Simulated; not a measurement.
# O4C4H2Li2, a composed functional: a self-consistent calculation at fixed positions

Program: an electronic-structure code (development build), plane waves with its own PAW datasets. The cell is strained, with displaced atoms. It was generated, and needn't be a real material.

## Input

Lengths are in Å, energies in eV and positions fractional. Keys for the starting density, mixing and convergence are left out.

```yaml
crystal:
  lattice:
    - [3.239442, 0.080887, 0.026447]
    - [1.055823, 4.746642, 0.020167]
    - [0.525303, 1.646833, 7.279043]
  atoms:
    - { symbol: O, position: [0.898852, 0.816224, 0.720015] }
    - { symbol: O, position: [0.097769, 0.185296, 0.279508] }
    - { symbol: O, position: [0.603389, 0.267036, 0.648771] }
    - { symbol: O, position: [0.417437, 0.718567, 0.356508] }
    - { symbol: C, position: [0.796031, 0.064568, 0.745992] }
    - { symbol: C, position: [0.222949, 0.94215, 0.237041] }
    - { symbol: C, position: [0.924625, 0.12226, 0.930002] }
    - { symbol: C, position: [0.07399, 0.890972, 0.065291] }
    - { symbol: H, position: [0.878518, 0.321991, 0.950072] }
    - { symbol: H, position: [0.133292, 0.678995, 0.047393] }
    - { symbol: Li, position: [0.443672, 0.682582, 0.620303] }
    - { symbol: Li, position: [0.537238, 0.314236, 0.379187] }
kpoints:
  mp_grid: { grid: [6, 4, 3], shift: [0.0, 0.5, 0.0] }
magnetization:
  spin_polarized: false
scf:
  occupations: { method: fermi_dirac }
  lower_state_search: "off"
hamiltonian:
  pseudopotentials: { kind: paw }
  xc: { exchange: { pbe: 0.83, rpbe: 0.17 }, correlation: pbe }
basis:
  ecutwfc: 420
```

## Result

- Free energy: -3718.6365 eV per cell, -309.8864 eV per atom (its zero depends on the PAW datasets)
- Energy extrapolated to zero smearing: -3718.6365 eV per cell
- Valence electrons: 48
- k-points at the start of the run: 36
- Spin: not polarised

Electrons near each atom are the smooth valence density's integral over a sphere (radii in Å: O 0.95, C 1.06, H 0.66, Li 1.40). The spheres may overlap, only waves up to 11 Å⁻¹ are summed, and the values aren't ionic charges.

| Atom | Electrons |
|---|---|
| O 1 | 6.06 |
| O 2 | 6.00 |
| O 3 | 6.19 |
| O 4 | 5.94 |
| C 5 | 6.20 |
| C 6 | 5.48 |
| C 7 | 4.65 |
| C 8 | 4.69 |
| H 9 | 1.01 |
| H 10 | 0.93 |
| Li 11 | 3.69 |
| Li 12 | 3.71 |

Long-wave Fourier components of the smooth valence density, as its integral over the cell times exp(-iG·r), in electrons:

| h k l | d, Å | Re | Im |
|---|---|---|---|
| 0 0 1 | 7.271 | -4.41 | 0.21 |
| 0 1 0 | 4.602 | 10.2 | -0.37 |
| 0 1 1 | 4.347 | 5.43 | 0.20 |
| 0 0 2 | 3.635 | -11.7 | -0.31 |
| 0 1 -1 | 3.550 | 4.75 | -0.48 |
| 0 1 2 | 3.220 | -4.06 | -0.45 |
| 1 0 0 | 3.143 | 2.53 | 0.32 |
| 1 1 0 | 2.926 | 13.8 | -0.32 |
| 1 0 1 | 2.916 | -2.89 | 0.14 |
| 1 1 1 | 2.888 | -14.6 | 0.23 |
| 1 0 -1 | 2.856 | 23.2 | -0.81 |
| 0 1 -2 | 2.588 | -5.07 | 1.11 |
| 1 1 -1 | 2.570 | 12.1 | -0.83 |
| 1 1 2 | 2.493 | 8.00 | -0.53 |

This state isn't known to be the ground state.
